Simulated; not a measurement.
# Na2O2Hg, r2SCAN: a self-consistent calculation at fixed positions

Program: an electronic-structure code (development build), plane waves with its own PAW datasets. The cell is disordered. It was generated, and needn't be a real material.

## Input

Lengths are in Å, energies in eV and positions fractional. Keys for the starting density, mixing and convergence are left out.

```yaml
crystal:
  lattice:
    - [4.031349, -0.475111, -0.385483]
    - [0.41004, 5.160464, -0.638271]
    - [0.463172, -0.399389, 3.748819]
  atoms:
    - { symbol: Na, position: [0.956074, 0.069882, 0.310265] }
    - { symbol: Na, position: [0.451423, 0.288676, 0.859873] }
    - { symbol: O, position: [0.967527, 0.630074, 0.806438] }
    - { symbol: O, position: [0.756069, 0.661539, 0.421301] }
    - { symbol: Hg, position: [0.461468, 0.792909, 0.910468] }
kpoints:
  mp_grid: { grid: [5, 4, 5], shift: [0.0, 0.0, 0.0] }
magnetization:
  spin_polarized: false
scf:
  occupations: { method: tetrahedron }
  lower_state_search: "off"
hamiltonian:
  pseudopotentials: { kind: paw }
  xc: r2scan
basis:
  ecutwfc: 500
```

## Result

- Free energy: -17936.7679 eV per cell, -3587.3536 eV per atom (its zero depends on the PAW datasets)
- Valence electrons: 50
- k-points at the start of the run: 51
- Spin: not polarised

Electrons near each atom are the smooth valence density's integral over a sphere (radii in Å: Na 1.40, O 0.95, Hg 1.40). The spheres may overlap, only waves up to 11 Å⁻¹ are summed, and the values aren't ionic charges.

| Atom | Electrons |
|---|---|
| Na 1 | 8.39 |
| Na 2 | 8.40 |
| O 3 | 5.51 |
| O 4 | 5.48 |
| Hg 5 | 18.83 |

Long-wave Fourier components of the smooth valence density, as the integral over the cell of the density times exp(-iG·r), in electrons:

| h k l | d, Å | Re | Im |
|---|---|---|---|
| 0 1 0 | 5.093 | 3.15 | 14.0 |
| 1 0 0 | 4.074 | -9.57 | 2.28 |
| 0 0 1 | 3.707 | 11.7 | 8.68 |
| 0 1 -1 | 3.360 | 6.67 | 12.6 |
| 1 -1 0 | 3.209 | 3.42 | 3.52 |
| 1 1 0 | 3.154 | -1.89 | -7.01 |
| 1 0 1 | 2.791 | -8.66 | -20.4 |
| 0 1 1 | 2.731 | -4.18 | -2.20 |
| 1 0 -1 | 2.696 | -20.0 | 5.06 |
| 1 -1 1 | 2.649 | -3.20 | -4.47 |
| 0 2 0 | 2.546 | -12.3 | -3.41 |
| 1 1 -1 | 2.538 | 2.01 | 5.15 |
| 0 2 -1 | 2.347 | -3.12 | 20.7 |
| 1 1 1 | 2.286 | -4.09 | -8.73 |

This state isn't known to be the ground state.
